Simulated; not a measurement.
# Er2As4Cu2, r2SCAN: a self-consistent calculation at fixed positions

Program: an electronic-structure code (development build), plane waves with its own PAW datasets. The cell is strained, with displaced atoms. It was generated, and needn't be a real material.

## Input

Lengths are in Å, energies in eV and positions fractional. Keys for the starting density, mixing and convergence are left out.

```yaml
crystal:
  lattice:
    - [3.891565, 0.001222, -0.000797]
    - [0.001222, 3.889201, 0.001851]
    - [-0.002021, 0.004695, 9.868213]
  atoms:
    - { symbol: Er, position: [0.272674, 0.272954, 0.225116] }
    - { symbol: Er, position: [0.76754, 0.7791, 0.764262] }
    - { symbol: As, position: [0.740625, 0.252344, 0.998897] }
    - { symbol: As, position: [0.273926, 0.801012, 0.997101] }
    - { symbol: As, position: [0.716928, 0.743944, 0.332663] }
    - { symbol: As, position: [0.261019, 0.287096, 0.660594] }
    - { symbol: Cu, position: [0.731942, 0.228133, 0.51165] }
    - { symbol: Cu, position: [0.218323, 0.705045, 0.511816] }
kpoints:
  mp_grid: { grid: [5, 5, 2], shift: [0.5, 0.0, 0.5] }
magnetization:
  spin_polarized: false
scf:
  occupations: { method: fermi_dirac }
  lower_state_search: standard
hamiltonian:
  pseudopotentials: { kind: paw }
  xc: r2scan
basis:
  ecutwfc: 500
```

## Result

- Free energy: -56920.3815 eV per cell, -7115.0477 eV per atom (its zero depends on the PAW datasets)
- Energy extrapolated to zero smearing: -56920.0133 eV per cell
- Valence electrons: 142
- k-points at the start of the run: 25
- Spin: not polarised

Electrons near each atom are the smooth valence density's integral over a sphere (radii in Å: Er 1.40, As 1.40, Cu 1.40). The spheres may overlap, only waves up to 11 Å⁻¹ are summed, and the values aren't ionic charges.

| Atom | Electrons |
|---|---|
| Er 1 | 20.03 |
| Er 2 | 20.02 |
| As 3 | 14.12 |
| As 4 | 14.12 |
| As 5 | 14.25 |
| As 6 | 14.46 |
| Cu 7 | 18.66 |
| Cu 8 | 18.75 |

Long-wave Fourier components of the smooth valence density, as the integral over the cell of the density times exp(-iG·r), in electrons:

| h k l | d, Å | Re | Im |
|---|---|---|---|
| 0 0 1 | 9.868 | -17.8 | 2.94 |
| 0 0 2 | 4.934 | 11.5 | -7.26 |
| 1 0 0 | 3.892 | -4.84 | 0.18 |
| 0 1 0 | 3.889 | -1.31 | -0.87 |
| 1 0 -1 | 3.621 | 10.3 | -6.16 |
| 1 0 1 | 3.620 | -14.8 | 4.85 |
| 0 1 1 | 3.619 | -5.52 | 2.38 |
| 0 1 -1 | 3.617 | 19.7 | -4.22 |
| 0 0 3 | 3.289 | 1.82 | 7.74 |
| 1 0 -2 | 3.056 | 25.6 | -0.37 |
| 0 1 2 | 3.056 | -23.5 | 1.10 |
| 1 0 2 | 3.055 | -23.8 | -1.40 |
| 0 1 -2 | 3.053 | 26.6 | -5.57 |
| 1 1 0 | 2.752 | -0.51 | 14.4 |

This state isn't known to be the ground state. Spin polarisation was switched off, and a magnetic state may lie much lower.
